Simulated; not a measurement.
# Si2ErPd2, a composed functional: a self-consistent calculation at fixed positions

Program: an electronic-structure code (development build), plane waves with its own PAW datasets. The cell matches entry 1541048 of the Crystallography Open Database, at 1.030 times its volume per atom.

## Input

Lengths are in Å, energies in eV and positions fractional. Keys for the starting density, mixing and convergence are left out.

```yaml
crystal:
  lattice:
    - [0.0, 4.111968, 0.0]
    - [4.111968, 0.0, 0.0]
    - [2.055984, 2.055984, -4.975865]
  atoms:
    - { symbol: Si, position: [0.384, 0.384, 0.232] }
    - { symbol: Si, position: [0.616, 0.616, 0.768] }
    - { symbol: Er, position: [0.0, 0.0, 0.0] }
    - { symbol: Pd, position: [0.75, 0.25, 0.5] }
    - { symbol: Pd, position: [0.25, 0.75, 0.5] }
kpoints:
  mp_grid: { grid: [5, 5, 4], shift: [0.5, 0.5, 0.0] }
magnetization:
  spin_polarized: false
scf:
  occupations: { method: fermi_dirac }
  lower_state_search: "off"
hamiltonian:
  pseudopotentials: { kind: paw }
  xc: { exchange: { slater: 0.23, b88: 0.77 }, correlation: pbe }
basis:
  ecutwfc: 420
```

## Result

- Free energy: -27192.9436 eV per cell, -5438.5887 eV per atom (its zero depends on the PAW datasets)
- Energy extrapolated to zero smearing: -27192.6394 eV per cell
- Valence electrons: 66
- k-points at the start of the run: 33
- Spin: not polarised

Electrons near each atom are the smooth valence density's integral over a sphere (radii in Å: Si 1.40, Er 1.40, Pd 1.40). The spheres may overlap, only waves up to 11 Å⁻¹ are summed, and the values aren't ionic charges.

| Atom | Electrons |
|---|---|
| Si 1 | 3.74 |
| Si 2 | 3.74 |
| Er 3 | 19.97 |
| Pd 4 | 17.57 |
| Pd 5 | 17.57 |

Long-wave Fourier components of the smooth valence density, as its integral over the cell times exp(-iG·r), in electrons:

| h k l | d, Å | Re | Im |
|---|---|---|---|
| 0 0 1 | 4.976 | -11.4 | 0.00 |
| 0 1 0 | 3.800 | 13.9 | 0.00 |
| 0 1 1 | 3.800 | 13.9 | 0.00 |
| 1 0 0 | 3.800 | 13.9 | 0.00 |
| 1 0 1 | 3.800 | 13.9 | 0.00 |
| 1 1 1 | 2.908 | -6.53 | 0.00 |
| 1 -1 0 | 2.908 | -6.53 | 0.00 |
| 0 1 2 | 2.582 | 13.7 | 0.00 |
| 0 1 -1 | 2.582 | 13.7 | 0.00 |
| 1 0 2 | 2.582 | 13.7 | 0.00 |
| 1 0 -1 | 2.582 | 13.7 | 0.00 |
| 1 1 0 | 2.510 | 32.6 | 0.00 |
| 1 1 2 | 2.510 | 32.6 | 0.00 |
| 1 -1 1 | 2.510 | 32.6 | 0.00 |

This state isn't known to be the ground state.
